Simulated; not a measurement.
# F6FeNb, PBE +U with spin-orbit coupling: a self-consistent calculation at fixed positions

Program: an electronic-structure code (development build), plane waves with its own PAW datasets. The cell is strained, with displaced atoms. It was generated, and needn't be a real material.

## Input

Lengths are in Å, energies in eV and positions fractional. Keys for the starting density, mixing and convergence are left out.

```yaml
crystal:
  lattice:
    - [5.399622, 0.002735, 0.003226]
    - [-2.697443, 4.677325, -0.001512]
    - [-2.69623, 1.558298, 4.672454]
  atoms:
    - { symbol: F, position: [0.360238, 0.25155, 0.265499] }
    - { symbol: F, position: [0.745473, 0.831623, 0.255745] }
    - { symbol: F, position: [0.165544, 0.643957, 0.268552] }
    - { symbol: F, position: [0.640147, 0.734455, 0.742197] }
    - { symbol: F, position: [0.250205, 0.161403, 0.752456] }
    - { symbol: F, position: [0.837178, 0.35401, 0.736883] }
    - { symbol: Fe, position: [0.999382, 0.999614, 0.00015], spin: 4, spin_axis: [-0.48017, 0.27752, 0.83212] }
    - { symbol: Nb, position: [0.497046, 0.485159, 0.509265], spin: -1, spin_axis: [-0.48017, 0.27752, 0.83212] }
kpoints:
  mp_grid: { grid: [4, 4, 4], shift: [0.0, 0.0, 0.0] }
magnetization:
  noncollinear: true
  spin_orbit: true
scf:
  occupations: { method: fermi_dirac }
hamiltonian:
  pseudopotentials: { kind: paw_fr }
  xc: pbe
  hubbard:
    projectors: all-electron-ortho-atomic
    sites:
      - { species: Fe, l: d, u: 2.42, j: 0.79 }
      - { species: Nb, l: d, u: 4.66, j: 0.58 }
basis:
  ecutwfc: 420
```

## Result

- Free energy: -13884.7017 eV per cell, -1735.5877 eV per atom (its zero depends on the PAW datasets)
- Energy extrapolated to zero smearing: -13884.7016 eV per cell
- Valence electrons: 71
- k-points at the start of the run: 64
- Spin: spinor wavefunctions
- Total spin moment of the cell: about (-2.6, -0.6, 2.7) μB

Electrons near each atom are the smooth valence density's integral over a sphere (radii in Å: F 0.96, Fe 1.40, Nb 1.40). The spheres may overlap, only waves up to 11 Å⁻¹ are summed, and the values aren't ionic charges. The spin moments are the program's own, under a smooth weight round each atom that overlaps its neighbours', so an atom can show some of a neighbour's spin and they needn't add up to the total.

| Atom | Electrons | Spin moment (x, y, z), μB |
|---|---|---|
| F 1 | 6.77 | -0.06, 0.00, 0.11 |
| F 2 | 6.76 | -0.11, -0.03, 0.12 |
| F 3 | 6.76 | -0.09, -0.04, 0.04 |
| F 4 | 6.77 | -0.06, 0.00, 0.10 |
| F 5 | 6.79 | -0.12, -0.03, 0.14 |
| F 6 | 6.78 | -0.09, -0.04, 0.05 |
| Fe 7 | 15.31 | -2.33, -0.49, 2.44 |
| Nb 8 | 11.93 | 0.02, -0.03, -0.02 |

Eigenvalues of the Hubbard occupation matrices (spin and orbital together):

- Fe 7 3d: 0.03 0.04 0.07 0.11 0.99 0.99 0.99 1.00 1.00 1.00
- Nb 8 4d: 0.13 0.16 0.16 0.18 0.19 0.24 0.25 0.26 0.27 0.96

Long-wave Fourier components of the smooth valence density, as its integral over the cell times exp(-iG·r), in electrons:

| h k l | d, Å | Re | Im |
|---|---|---|---|
| 0 0 1 | 4.674 | 1.84 | 0.54 |
| 1 0 0 | 4.440 | 2.47 | -0.15 |
| 0 1 0 | 4.438 | 2.29 | -0.70 |
| 1 -1 -1 | 4.434 | 4.00 | -0.09 |
| 0 1 1 | 3.892 | 29.4 | -0.09 |
| 1 -1 0 | 3.891 | 28.9 | -0.93 |
| 1 0 -1 | 3.890 | 28.3 | 0.53 |
| 1 0 1 | 2.807 | 10.4 | 0.09 |
| 0 1 -1 | 2.805 | 10.7 | 1.07 |
| 1 -1 -2 | 2.803 | 9.38 | 0.08 |
| 1 1 0 | 2.702 | 3.71 | 0.08 |
| 2 -1 -1 | 2.700 | 2.14 | -0.20 |
| 1 -2 -1 | 2.700 | 4.20 | -0.05 |
| 1 -1 1 | 2.406 | 5.57 | 0.90 |

This state isn't known to be the ground state.
